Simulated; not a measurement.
# Fe2Cl2Mn2, a composed functional: a self-consistent calculation at fixed positions

Program: an electronic-structure code (development build), plane waves with its own PAW datasets. The cell is a known structure type with other elements put in, at an estimated volume. It was generated, and needn't be a real material.

## Input

Lengths are in Å, energies in eV and positions fractional. Keys for the starting density, mixing and convergence are left out.

```yaml
crystal:
  lattice:
    - [3.915642, 0.0, 0.0]
    - [0.0, 3.915642, 0.0]
    - [0.0, 0.0, 6.271367]
  atoms:
    - { symbol: Fe, position: [0.0, 0.0, 0.0] }
    - { symbol: Fe, position: [0.5, 0.5, 0.0] }
    - { symbol: Cl, position: [0.0, 0.5, 0.746] }
    - { symbol: Cl, position: [0.5, 0.0, 0.254] }
    - { symbol: Mn, position: [0.0, 0.5, 0.3293] }
    - { symbol: Mn, position: [0.5, 0.0, 0.6707] }
kpoints:
  mp_grid: { grid: [3, 3, 2], shift: [0, 0, 0] }
magnetization:
  spin_polarized: false
scf:
  occupations: { method: fermi_dirac }
hamiltonian:
  pseudopotentials: { kind: paw }
  xc:
    exchange: pbe
    correlation: pbe
    exx: [{ coeff: 0.39, omega: 0.584 }, { coeff: 0.118 }]
basis:
  ecutwfc: 420
```

## Result

The hybrid ran on the mesh above. Its free energy and density were then corrected to a 5×5×3 mesh, by adding the change that a PBE run showed between the two meshes.

- Free energy: -18895.6571 eV per cell, -3149.2762 eV per atom (its zero depends on the PAW datasets)
- Valence electrons: 76
- k-points at the start of the run: 6
- Spin: not polarised

Electrons near each atom are the smooth valence density's integral over a sphere (radii in Å: Fe 1.40, Cl 1.28, Mn 1.40). The spheres may overlap, only waves up to 11 Å⁻¹ are summed, and the values aren't ionic charges.

| Atom | Electrons |
|---|---|
| Fe 1 | 15.54 |
| Fe 2 | 15.54 |
| Cl 3 | 6.31 |
| Cl 4 | 6.31 |
| Mn 5 | 13.97 |
| Mn 6 | 13.97 |

Long-wave Fourier components of the smooth valence density, as its integral over the cell times exp(-iG·r), in electrons:

| h k l | d, Å | Re | Im |
|---|---|---|---|
| 0 0 1 | 6.271 | 16.2 | 0.00 |
| 0 1 1 | 3.321 | 0.00 | 11.6 |
| 0 1 -1 | 3.321 | 0.00 | -11.6 |
| 1 0 1 | 3.321 | 0.00 | -11.6 |
| 1 0 -1 | 3.321 | 0.00 | 11.6 |
| 0 0 2 | 3.136 | 4.56 | 0.00 |
| 1 1 0 | 2.769 | -4.02 | 0.00 |
| 1 -1 0 | 2.769 | -4.02 | 0.00 |
| 1 1 1 | 2.533 | 29.5 | 0.00 |
| 1 1 -1 | 2.533 | 29.5 | 0.00 |
| 1 -1 1 | 2.533 | 29.5 | 0.00 |
| 1 -1 -1 | 2.533 | 29.5 | 0.00 |
| 0 1 2 | 2.448 | 0.00 | -14.6 |
| 0 1 -2 | 2.448 | 0.00 | 14.6 |

This state isn't known to be the ground state.
